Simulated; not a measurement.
# O4Gd2Na2, r2SCAN: a self-consistent calculation at fixed positions

Program: an electronic-structure code (development build), plane waves with its own PAW datasets. The cell is disordered. It was generated, and needn't be a real material.

## Input

Lengths are in Å, energies in eV and positions fractional. Keys for the starting density, mixing and convergence are left out.

```yaml
crystal:
  lattice:
    - [4.537978, -1.339054, -0.122261]
    - [-0.257376, 5.359159, 0.429448]
    - [-1.698697, 0.585583, 5.029331]
  atoms:
    - { symbol: O, position: [0.563488, 0.454802, 0.832369] }
    - { symbol: O, position: [0.272786, 0.286134, 0.459347] }
    - { symbol: O, position: [0.703628, 0.720894, 0.659805] }
    - { symbol: O, position: [0.663738, 0.058697, 0.924702] }
    - { symbol: Gd, position: [0.963579, 0.595243, 0.421083] }
    - { symbol: Gd, position: [0.518549, 0.040706, 0.313863] }
    - { symbol: Na, position: [0.069468, 0.093931, 0.786299] }
    - { symbol: Na, position: [0.262655, 0.567504, 0.016126] }
kpoints:
  mp_grid: { grid: [4, 4, 4], shift: [0.5, 0.0, 0.0] }
magnetization:
  spin_polarized: false
scf:
  occupations: { method: fermi_dirac }
  lower_state_search: standard
hamiltonian:
  pseudopotentials: { kind: paw }
  xc: r2scan
basis:
  ecutwfc: 500
```

## Result

- Free energy: -23924.2878 eV per cell, -2990.5360 eV per atom (its zero depends on the PAW datasets)
- Energy extrapolated to zero smearing: -23924.1997 eV per cell
- Valence electrons: 78
- k-points at the start of the run: 32
- Spin: not polarised

Electrons near each atom are the smooth valence density's integral over a sphere (radii in Å: O 0.95, Gd 1.40, Na 1.40). The spheres may overlap, only waves up to 11 Å⁻¹ are summed, and the values aren't ionic charges.

| Atom | Electrons |
|---|---|
| O 1 | 5.46 |
| O 2 | 5.56 |
| O 3 | 5.61 |
| O 4 | 5.50 |
| Gd 5 | 15.92 |
| Gd 6 | 15.98 |
| Na 7 | 8.64 |
| Na 8 | 8.44 |

Long-wave Fourier components of the smooth valence density, as its integral over the cell times exp(-iG·r), in electrons:

| h k l | d, Å | Re | Im |
|---|---|---|---|
| 0 1 0 | 5.060 | -0.73 | -0.37 |
| 0 0 1 | 4.961 | -9.22 | -2.70 |
| 1 0 0 | 4.236 | -3.96 | 0.34 |
| 1 0 -1 | 3.891 | -4.04 | -9.42 |
| 1 -1 0 | 3.821 | -6.18 | -1.93 |
| 1 -1 -1 | 3.740 | 7.33 | -10.6 |
| 0 1 1 | 3.717 | 3.89 | -4.96 |
| 0 1 -1 | 3.390 | 1.15 | -1.06 |
| 1 1 0 | 2.874 | -17.1 | 11.0 |
| 1 0 1 | 2.810 | -10.1 | 1.71 |
| 1 1 -1 | 2.685 | 11.4 | -13.5 |
| 1 -1 1 | 2.611 | -2.96 | 34.4 |
| 1 -2 -1 | 2.540 | 6.69 | -16.5 |
| 1 -1 -2 | 2.534 | -13.7 | 14.8 |

This state isn't known to be the ground state.
